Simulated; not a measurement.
# Sc2, PBE: a self-consistent calculation at fixed positions

Program: an electronic-structure code (development build), plane waves with its own PAW datasets. The cell is a known structure type with other elements put in, then strained and with its atoms displaced. It was generated, and needn't be a real material.

## Input

Lengths are in Å, energies in eV and positions fractional. Keys for the starting density, mixing and convergence are left out.

```yaml
crystal:
  lattice:
    - [1.590181, 2.957937, 0.098531]
    - [-1.641875, 2.987782, 0.009462]
    - [0.139824, 0.09788, 5.176789]
  atoms:
    - { symbol: Sc, position: [0.35939, 0.323394, 0.244534] }
    - { symbol: Sc, position: [0.656215, 0.642831, 0.742243] }
kpoints:
  mp_grid: { grid: [6, 6, 4], shift: [0.0, 0.5, 0.5] }
magnetization:
  spin_polarized: false
scf:
  occupations: { method: fermi_dirac }
  lower_state_search: "off"
hamiltonian:
  pseudopotentials: { kind: paw }
  xc: pbe
basis:
  ecutwfc: 420
```

## Result

- Free energy: -4271.6382 eV per cell, -2135.8191 eV per atom (its zero depends on the PAW datasets)
- Energy extrapolated to zero smearing: -4271.5724 eV per cell
- Valence electrons: 22
- k-points at the start of the run: 72
- Spin: not polarised

Electrons near each atom are the smooth valence density's integral over a sphere (radii in Å: Sc 1.40). The spheres may overlap, only waves up to 11 Å⁻¹ are summed, and the values aren't ionic charges.

| Atom | Electrons |
|---|---|
| Sc 1 | 9.47 |
| Sc 2 | 9.47 |

Long-wave Fourier components of the smooth valence density, as its integral over the cell times exp(-iG·r), in electrons:

| h k l | d, Å | Re | Im |
|---|---|---|---|
| 0 0 1 | 5.168 | -0.13 | -0.01 |
| 1 1 0 | 2.971 | -4.43 | -0.25 |
| 0 1 0 | 2.860 | -6.41 | -0.68 |
| 1 0 0 | 2.814 | -7.04 | 0.34 |
| 1 1 1 | 2.619 | 10.3 | 1.02 |
| 0 0 2 | 2.584 | -10.9 | -0.91 |
| 1 0 1 | 2.542 | -8.58 | 0.06 |
| 0 1 -1 | 2.535 | 9.06 | 0.59 |
| 1 1 -1 | 2.535 | -9.98 | -0.15 |
| 0 1 1 | 2.471 | -8.69 | -1.29 |
| 1 0 -1 | 2.405 | 8.21 | -0.74 |
| 1 1 2 | 1.987 | 2.84 | 0.40 |
| 1 0 2 | 1.969 | 4.98 | 0.17 |
| 0 1 -2 | 1.947 | 4.24 | 0.10 |

This state isn't known to be the ground state.
